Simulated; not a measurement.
# Ba4As2, r2SCAN: a self-consistent calculation at fixed positions

Program: an electronic-structure code (development build), plane waves with its own PAW datasets. The cell is strained, with displaced atoms. It was generated, and needn't be a real material.

## Input

Lengths are in Å, energies in eV and positions fractional. Keys for the starting density, mixing and convergence are left out.

```yaml
crystal:
  lattice:
    - [0.021755, 5.050143, -0.016693]
    - [5.033993, 0.021755, -0.016196]
    - [2.555278, 2.564194, -8.490661]
  atoms:
    - { symbol: Ba, position: [0.491714, 0.994745, 0.004173] }
    - { symbol: Ba, position: [0.003085, 0.487948, 0.999752] }
    - { symbol: Ba, position: [0.324748, 0.335054, 0.346563] }
    - { symbol: Ba, position: [0.654251, 0.65863, 0.66081] }
    - { symbol: As, position: [0.14604, 0.122348, 0.723698] }
    - { symbol: As, position: [0.854605, 0.831352, 0.272878] }
kpoints:
  mp_grid: { grid: [4, 4, 2], shift: [0.5, 0.0, 0.5] }
magnetization:
  spin_polarized: false
scf:
  occupations: { method: fermi_dirac, width: 0.0566 }
  lower_state_search: "off"
hamiltonian:
  pseudopotentials: { kind: paw }
  xc: r2scan
basis:
  ecutwfc: 500
```

## Result

- Free energy: -33592.9101 eV per cell, -5598.8184 eV per atom (its zero depends on the PAW datasets)
- Energy extrapolated to zero smearing: -33592.8915 eV per cell
- Valence electrons: 70
- k-points at the start of the run: 16
- Spin: not polarised

Electrons near each atom are the smooth valence density's integral over a sphere (radii in Å: Ba 1.40, As 1.40). The spheres may overlap, only waves up to 11 Å⁻¹ are summed, and the values aren't ionic charges.

| Atom | Electrons |
|---|---|
| Ba 1 | 7.45 |
| Ba 2 | 7.45 |
| Ba 3 | 7.36 |
| Ba 4 | 7.36 |
| As 5 | 14.06 |
| As 6 | 14.06 |

Long-wave Fourier components of the smooth valence density, as its integral over the cell times exp(-iG·r), in electrons:

| h k l | d, Å | Re | Im |
|---|---|---|---|
| 0 0 1 | 8.474 | 3.32 | -0.04 |
| 1 0 1 | 4.848 | 12.3 | -0.35 |
| 0 1 1 | 4.834 | 12.2 | 2.35 |
| 1 0 0 | 4.831 | 9.26 | -0.91 |
| 0 1 0 | 4.817 | 8.92 | 1.88 |
| 0 0 2 | 4.237 | -16.5 | -0.58 |
| 1 0 2 | 3.777 | -9.77 | -0.26 |
| 0 1 2 | 3.770 | -9.53 | -3.92 |
| 1 0 -1 | 3.753 | -11.0 | 0.63 |
| 0 1 -1 | 3.746 | -10.8 | -2.41 |
| 1 1 1 | 3.580 | 22.4 | 3.51 |
| 1 -1 0 | 3.550 | 22.5 | -2.59 |
| 1 1 2 | 3.309 | -14.0 | -0.75 |
| 1 1 0 | 3.287 | -16.9 | -1.67 |

This state isn't known to be the ground state.
